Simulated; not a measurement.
# Se2Fe2, PBE with spin-orbit coupling: a self-consistent calculation at fixed positions

Program: an electronic-structure code (development build), plane waves with its own PAW datasets. The cell is a crystal's, with a point defect. It was generated, and needn't be a real material.

## Input

Lengths are in Å, energies in eV and positions fractional. Keys for the starting density, mixing and convergence are left out.

```yaml
crystal:
  lattice:
    - [3.8323, -0.024097, -0.000806]
    - [-0.024097, 3.805476, -0.008937]
    - [-0.001181, -0.013098, 5.618274]
  atoms:
    - { symbol: Se, position: [0.012207, 0.947803, 0.011313] }
    - { symbol: Fe, position: [0.564873, 0.445424, 0.998204], spin: 4, spin_axis: [-0.14233, 0.96575, -0.21696] }
    - { symbol: Fe, position: [0.990935, 0.468031, 0.258298], spin: 4, spin_axis: [-0.14233, 0.96575, -0.21696] }
    - { symbol: Se, position: [0.481707, 0.987714, 0.776465] }
kpoints:
  mp_grid: { grid: [5, 5, 3], shift: [0.5, 0.5, 0.5] }
magnetization:
  noncollinear: true
  spin_orbit: true
scf:
  occupations: { method: fermi_dirac }
hamiltonian:
  pseudopotentials: { kind: paw_fr }
  xc: pbe
basis:
  ecutwfc: 420
```

## Result

- Free energy: -19895.5967 eV per cell, -4973.8992 eV per atom (its zero depends on the PAW datasets)
- Energy extrapolated to zero smearing: -19895.5412 eV per cell
- Valence electrons: 64
- k-points at the start of the run: 75
- Spin: spinor wavefunctions
- Total spin moment of the cell: about (0.1, 4.9, -0.3) μB

Electrons near each atom are the smooth valence density's integral over a sphere (radii in Å: Se 1.40, Fe 1.40). The spheres may overlap, only waves up to 11 Å⁻¹ are summed, and the values aren't ionic charges. The spin moments are the program's own, under a smooth weight round each atom that overlaps its neighbours', so an atom can show some of a neighbour's spin and they needn't add up to the total.

| Atom | Electrons | Spin moment (x, y, z), μB |
|---|---|---|
| Se 1 | 15.53 | 0.00, 0.03, 0.00 |
| Fe 2 | 16.15 | 0.02, 2.02, -0.13 |
| Fe 3 | 15.61 | 0.04, 2.56, -0.16 |
| Se 4 | 15.48 | 0.00, 0.04, 0.00 |

Long-wave Fourier components of the smooth valence density, as the integral over the cell of the density times exp(-iG·r), in electrons:

| h k l | d, Å | Re | Im |
|---|---|---|---|
| 0 0 1 | 5.618 | 30.0 | -1.33 |
| 1 0 0 | 3.832 | 0.88 | 3.48 |
| 0 1 0 | 3.805 | -0.69 | -1.97 |
| 1 0 -1 | 3.167 | -3.85 | 27.2 |
| 1 0 1 | 3.165 | -0.17 | -20.0 |
| 0 1 -1 | 3.158 | 4.63 | -21.8 |
| 0 1 1 | 3.144 | -1.13 | 21.4 |
| 0 0 2 | 2.809 | 0.39 | 3.13 |
| 1 -1 0 | 2.717 | -3.58 | -10.3 |
| 1 1 0 | 2.683 | 0.24 | -2.86 |
| 1 -1 1 | 2.449 | 16.4 | -10.5 |
| 1 -1 -1 | 2.443 | 13.2 | -10.8 |
| 1 1 -1 | 2.425 | 18.4 | 1.40 |
| 1 1 1 | 2.418 | 17.1 | 1.61 |

This state isn't known to be the ground state.
